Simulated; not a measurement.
# Ag2S6Ta2, r2SCAN: a self-consistent calculation at fixed positions

Program: an electronic-structure code (development build), plane waves with its own PAW datasets. The cell matches entry 1509527 of the Crystallography Open Database, at 0.981 times its volume per atom.

## Input

Lengths are in Å, energies in eV and positions fractional. Keys for the starting density, mixing and convergence are left out.

```yaml
crystal:
  lattice:
    - [3.354286, 0.0, 0.0]
    - [1.677143, -6.986216, 0.0]
    - [0.0, 0.0, -7.699902]
  atoms:
    - { symbol: Ag, position: [0.998, 0.004, 0.75] }
    - { symbol: Ag, position: [0.002, 0.996, 0.25] }
    - { symbol: S, position: [0.893, 0.214, 0.015] }
    - { symbol: S, position: [0.107, 0.786, 0.515] }
    - { symbol: S, position: [0.675, 0.65, 0.836] }
    - { symbol: S, position: [0.325, 0.35, 0.336] }
    - { symbol: Ta, position: [0.2621, 0.4758, 0.012] }
    - { symbol: Ta, position: [0.7379, 0.5242, 0.512] }
    - { symbol: S, position: [0.668, 0.664, 0.186] }
    - { symbol: S, position: [0.332, 0.336, 0.686] }
kpoints:
  mp_grid: { grid: [6, 3, 3], shift: [0.0, 0.5, 0.0] }
magnetization:
  spin_polarized: false
scf:
  occupations: { method: cold, width: 0.0727 }
  lower_state_search: "off"
hamiltonian:
  pseudopotentials: { kind: paw }
  xc: r2scan
basis:
  ecutwfc: 500
```

## Result

- Free energy: -40539.1827 eV per cell, -4053.9183 eV per atom (its zero depends on the PAW datasets)
- Energy extrapolated to zero smearing: -40539.1824 eV per cell
- Valence electrons: 100
- k-points at the start of the run: 20
- Spin: not polarised

Electrons near each atom are the smooth valence density's integral over a sphere (radii in Å: Ag 1.40, S 1.32, Ta 1.40). The spheres may overlap, only waves up to 11 Å⁻¹ are summed, and the values aren't ionic charges.

| Atom | Electrons |
|---|---|
| Ag 1 | 18.05 |
| Ag 2 | 18.05 |
| S 3 | 5.58 |
| S 4 | 5.58 |
| S 5 | 5.51 |
| S 6 | 5.51 |
| Ta 7 | 11.27 |
| Ta 8 | 11.27 |
| S 9 | 5.48 |
| S 10 | 5.48 |

Long-wave Fourier components of the smooth valence density, as its integral over the cell times exp(-iG·r), in electrons:

| h k l | d, Å | Re | Im |
|---|---|---|---|
| 0 1 0 | 6.986 | 3.76 | 0.00 |
| 0 1 1 | 5.174 | 0.62 | -5.01 |
| 0 1 -1 | 5.174 | -0.62 | -5.01 |
| 0 0 2 | 3.850 | -14.3 | -2.66 |
| 0 2 0 | 3.493 | 31.3 | 0.00 |
| 0 1 2 | 3.372 | -36.3 | 0.97 |
| 0 1 -2 | 3.372 | -36.3 | -0.97 |
| 1 0 0 | 3.262 | 24.7 | 0.00 |
| 1 1 0 | 3.262 | 24.7 | 0.00 |
| 0 2 1 | 3.181 | 1.39 | -3.13 |
| 0 2 -1 | 3.181 | -1.39 | -3.13 |
| 1 0 1 | 3.003 | -0.79 | -5.43 |
| 1 0 -1 | 3.003 | 0.79 | -5.43 |
| 1 1 1 | 3.003 | 0.79 | 5.43 |

This state isn't known to be the ground state.
